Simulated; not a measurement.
# Zn, PBE: a self-consistent calculation at fixed positions

Program: an electronic-structure code (development build), plane waves with its own PAW datasets. The system is an isolated atom, molecule or cluster in a periodic box.

## Input

Lengths are in Å, energies in eV and positions fractional. Keys for the starting density, mixing and convergence are left out.

```yaml
crystal:
  lattice:
    - [8.452324, 0.0, 0.0]
    - [0.0, 9.199082, 0.0]
    - [0.0, 0.0, 7.547804]
  atoms:
    - { symbol: Zn, position: [0.801135, 0.977416, 0.084184] }
kpoints:
  mp_grid: { grid: [1, 1, 1], shift: [0.0, 0.0, 0.0] }
magnetization:
  spin_polarized: false
scf:
  occupations: { method: fermi_dirac }
  lower_state_search: "off"
hamiltonian:
  pseudopotentials: { kind: paw }
  xc: pbe
basis:
  ecutwfc: 420
```

## Result

- Free energy: -3317.9426 eV per cell, -3317.9426 eV per atom (its zero depends on the PAW datasets)
- Energy extrapolated to zero smearing: -3317.9426 eV per cell
- Valence electrons: 12
- k-points at the start of the run: 1
- Spin: not polarised

Electrons near each atom are the smooth valence density's integral over a sphere (radii in Å: Zn 1.40). The spheres may overlap, only waves up to 11 Å⁻¹ are summed, and the values aren't ionic charges.

| Atom | Electrons |
|---|---|
| Zn 1 | 10.82 |

Long-wave Fourier components of the smooth valence density, as its integral over the cell times exp(-iG·r), in electrons:

| h k l | d, Å | Re | Im |
|---|---|---|---|
| 0 1 0 | 9.199 | 11.3 | 1.62 |
| 1 0 0 | 8.452 | 3.58 | 10.8 |
| 0 0 1 | 7.548 | 9.65 | -5.64 |
| 1 1 0 | 6.224 | 1.93 | 10.7 |
| 1 -1 0 | 6.224 | 4.84 | 9.70 |
| 0 1 1 | 5.835 | 9.91 | -4.04 |
| 0 1 -1 | 5.835 | 8.38 | 6.65 |
| 1 0 1 | 5.630 | 7.98 | 7.00 |
| 1 0 -1 | 5.630 | -2.19 | 10.4 |
| 1 1 1 | 4.802 | 6.64 | 7.75 |
| 1 1 -1 | 4.802 | -3.50 | 9.59 |
| 1 -1 1 | 4.802 | 8.55 | 5.58 |
| 1 -1 -1 | 4.802 | -0.67 | 10.2 |
| 0 2 0 | 4.599 | 9.68 | 2.82 |

This state isn't known to be the ground state.
